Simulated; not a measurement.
# Li2O2Ca2, PBE: a self-consistent calculation at fixed positions

Program: an electronic-structure code (development build), plane waves with its own PAW datasets. The cell is a known structure type with other elements put in, then strained and with its atoms displaced. It was generated, and needn't be a real material.

## Input

Lengths are in Å, energies in eV and positions fractional. Keys for the starting density, mixing and convergence are left out.

```yaml
crystal:
  lattice:
    - [3.279847, -0.009436, 0.078844]
    - [-0.009436, 3.461645, -0.075715]
    - [0.161043, -0.154653, 6.690155]
  atoms:
    - { symbol: Li, position: [0.003871, 0.495512, 0.142204] }
    - { symbol: Li, position: [0.495445, 0.996441, 0.852263] }
    - { symbol: O, position: [0.005934, 0.003345, 0.999376] }
    - { symbol: O, position: [0.50794, 0.500885, 0.996304] }
    - { symbol: Ca, position: [0.992341, 0.492411, 0.662887] }
    - { symbol: Ca, position: [0.497217, 0.994575, 0.34455] }
kpoints:
  mp_grid: { grid: [6, 5, 3], shift: [0.5, 0.0, 0.0] }
magnetization:
  spin_polarized: false
scf:
  occupations: { method: gaussian, width: 0.0191 }
  lower_state_search: "off"
hamiltonian:
  pseudopotentials: { kind: paw }
  xc: pbe
basis:
  ecutwfc: 420
```

## Result

- Free energy: -5176.4020 eV per cell, -862.7337 eV per atom (its zero depends on the PAW datasets)
- Energy extrapolated to zero smearing: -5176.4012 eV per cell
- Valence electrons: 38
- k-points at the start of the run: 45
- Spin: not polarised

Electrons near each atom are the smooth valence density's integral over a sphere (radii in Å: Li 1.40, O 0.95, Ca 1.40). The spheres may overlap, only waves up to 11 Å⁻¹ are summed, and the values aren't ionic charges.

| Atom | Electrons |
|---|---|
| Li 1 | 4.07 |
| Li 2 | 4.09 |
| O 3 | 5.53 |
| O 4 | 5.53 |
| Ca 5 | 8.64 |
| Ca 6 | 8.62 |

Long-wave Fourier components of the smooth valence density, as its integral over the cell times exp(-iG·r), in electrons:

| h k l | d, Å | Re | Im |
|---|---|---|---|
| 0 0 1 | 6.679 | 5.43 | 0.44 |
| 0 1 0 | 3.459 | 0.00 | -0.16 |
| 0 0 2 | 3.340 | 3.62 | 0.46 |
| 1 0 0 | 3.277 | 0.00 | 0.16 |
| 0 1 -1 | 3.129 | -0.60 | 6.63 |
| 0 1 1 | 3.017 | 0.04 | -6.54 |
| 1 0 1 | 2.999 | -0.03 | 6.18 |
| 1 0 -1 | 2.888 | 0.57 | -6.18 |
| 0 1 -2 | 2.458 | 0.70 | -11.5 |
| 1 0 2 | 2.397 | 0.00 | -11.5 |
| 1 -1 0 | 2.384 | -5.07 | -0.07 |
| 1 1 0 | 2.374 | -5.03 | -1.19 |
| 0 1 2 | 2.351 | -0.14 | 11.0 |
| 1 -1 1 | 2.293 | 9.98 | -0.26 |

This state isn't known to be the ground state.
